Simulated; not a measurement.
# Na2B2F8, r2SCAN: a self-consistent calculation at fixed positions

Program: an electronic-structure code (development build), plane waves with its own PAW datasets. The cell is a slab in vacuum. It was generated, and needn't be a real material.

## Input

Lengths are in Å, energies in eV and positions fractional. Keys for the starting density, mixing and convergence are left out.

```yaml
crystal:
  lattice:
    - [4.621311, 0.0, 0.0]
    - [-0.057384, 6.465969, 0.0]
    - [0.0, 0.0, 12.968345]
  atoms:
    - { symbol: Na, position: [0.353826, 0.746876, 0.050602] }
    - { symbol: Na, position: [0.691936, 0.246725, 0.288787] }
    - { symbol: B, position: [0.865215, 0.746572, 0.225378] }
    - { symbol: B, position: [0.174563, 0.248038, 0.115114] }
    - { symbol: F, position: [0.739919, 0.912542, 0.269538] }
    - { symbol: F, position: [0.297713, 0.416288, 0.070209] }
    - { symbol: F, position: [0.302316, 0.08092, 0.071338] }
    - { symbol: F, position: [0.740118, 0.577447, 0.27007] }
    - { symbol: F, position: [0.169142, 0.746098, 0.236636] }
    - { symbol: F, position: [0.877267, 0.247196, 0.104075] }
    - { symbol: F, position: [0.216174, 0.245051, 0.215099] }
    - { symbol: F, position: [0.817456, 0.747585, 0.125607] }
kpoints:
  mp_grid: { grid: [4, 3, 1], shift: [0.5, 0.5, 0.0] }
magnetization:
  spin_polarized: false
scf:
  occupations: { method: fermi_dirac }
  lower_state_search: "off"
hamiltonian:
  pseudopotentials: { kind: paw }
  xc: r2scan
basis:
  ecutwfc: 500
```

## Result

- Free energy: -9781.3948 eV per cell, -815.1162 eV per atom (its zero depends on the PAW datasets)
- Energy extrapolated to zero smearing: -9781.3948 eV per cell
- Valence electrons: 80
- k-points at the start of the run: 6
- Spin: not polarised

Electrons near each atom are the smooth valence density's integral over a sphere (radii in Å: Na 1.40, B 1.15, F 0.96). The spheres may overlap, only waves up to 11 Å⁻¹ are summed, and the values aren't ionic charges.

| Atom | Electrons |
|---|---|
| Na 1 | 8.29 |
| Na 2 | 8.28 |
| B 3 | 6.97 |
| B 4 | 7.12 |
| F 5 | 6.92 |
| F 6 | 6.92 |
| F 7 | 6.91 |
| F 8 | 6.91 |
| F 9 | 6.86 |
| F 10 | 6.88 |
| F 11 | 6.95 |
| F 12 | 6.95 |

Long-wave Fourier components of the smooth valence density, as its integral over the cell times exp(-iG·r), in electrons:

| h k l | d, Å | Re | Im |
|---|---|---|---|
| 0 0 1 | 12.968 | 32.1 | -58.5 |
| 0 0 2 | 6.484 | -18.2 | -28.5 |
| 0 1 0 | 6.466 | -0.11 | 0.01 |
| 0 1 1 | 5.787 | 0.10 | -0.28 |
| 0 1 -1 | 5.787 | -0.16 | -0.33 |
| 1 0 0 | 4.621 | 1.63 | -0.16 |
| 0 1 2 | 4.579 | -1.18 | -1.67 |
| 0 1 -2 | 4.579 | 1.08 | -1.46 |
| 1 0 1 | 4.353 | 7.35 | -19.0 |
| 1 0 -1 | 4.353 | -8.08 | -10.8 |
| 0 0 3 | 4.323 | 2.88 | -0.08 |
| 1 -1 0 | 3.776 | 3.39 | 0.17 |
| 1 0 2 | 3.763 | -19.8 | -23.6 |
| 1 0 -2 | 3.763 | 6.56 | -14.5 |

This state isn't known to be the ground state.
